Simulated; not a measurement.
# O2LiCr, a composed functional: a self-consistent calculation at fixed positions

Program: an electronic-structure code (development build), plane waves with its own PAW datasets. The cell matches entry 1532839 of the Crystallography Open Database, at 1.009 times its volume per atom.

## Input

Lengths are in Å, energies in eV and positions fractional. Keys for the starting density, mixing and convergence are left out.

```yaml
crystal:
  lattice:
    - [2.910073, 0.0, 0.0]
    - [-1.455036, 2.520197, 0.0]
    - [0.0, -1.680128, 4.825414]
  atoms:
    - { symbol: O, position: [0.2416, 0.4832, 0.7248] }
    - { symbol: O, position: [0.7584, 0.5168, 0.2752] }
    - { symbol: Li, position: [0.0, 0.0, 0.0] }
    - { symbol: Cr, position: [0.5, 0.0, 0.5], spin: 3.0 }
kpoints:
  mp_grid: { grid: [7, 7, 4], shift: [0, 0, 0] }
magnetization:
  spin_polarized: true
scf:
  occupations: { method: fermi_dirac }
hamiltonian:
  pseudopotentials: { kind: paw }
  xc: { exchange: pbesol, correlation: pbesol, exx: { coeff: 0.4 } }
basis:
  ecutwfc: 420
```

## Result

- Free energy: -4697.4917 eV per cell, -1174.3729 eV per atom (its zero depends on the PAW datasets)
- Energy extrapolated to zero smearing: -4697.4917 eV per cell
- Valence electrons: 29
- k-points at the start of the run: 60
- Spin: collinear
- Total spin moment of the cell: about 3.0 μB

Electrons near each atom are the smooth valence density's integral over a sphere (radii in Å: O 0.95, Li 1.40, Cr 1.40). The spheres may overlap, only waves up to 11 Å⁻¹ are summed, and the values aren't ionic charges. The spin moments are the program's own, from other spheres that don't overlap.

| Atom | Electrons | Spin moment, μB |
|---|---|---|
| O 1 | 5.81 | 0.02 |
| O 2 | 5.81 | 0.02 |
| Li 3 | 3.26 | 0.00 |
| Cr 4 | 14.08 | 2.50 |

Long-wave Fourier components of the smooth valence density, as its integral over the cell times exp(-iG·r), in electrons:

| h k l | d, Å | Re | Im |
|---|---|---|---|
| 0 0 1 | 4.825 | -10.9 | 0.00 |
| 1 0 0 | 2.483 | -5.97 | 0.00 |
| 1 -1 0 | 2.483 | -5.97 | 0.00 |
| 0 1 -1 | 2.483 | -5.97 | 0.00 |
| 0 0 2 | 2.413 | 2.33 | 0.00 |
| 1 0 -1 | 2.380 | 1.96 | 0.00 |
| 1 -1 1 | 2.380 | 1.96 | 0.00 |
| 0 1 0 | 2.380 | 1.96 | 0.00 |
| 1 0 1 | 2.068 | 14.6 | 0.00 |
| 1 -1 -1 | 2.068 | 14.6 | 0.00 |
| 0 1 -2 | 2.068 | 14.6 | 0.00 |
| 1 0 -2 | 1.901 | -3.33 | 0.00 |
| 1 -1 2 | 1.901 | -3.33 | 0.00 |
| 0 1 1 | 1.901 | -3.33 | 0.00 |

This state isn't known to be the ground state.
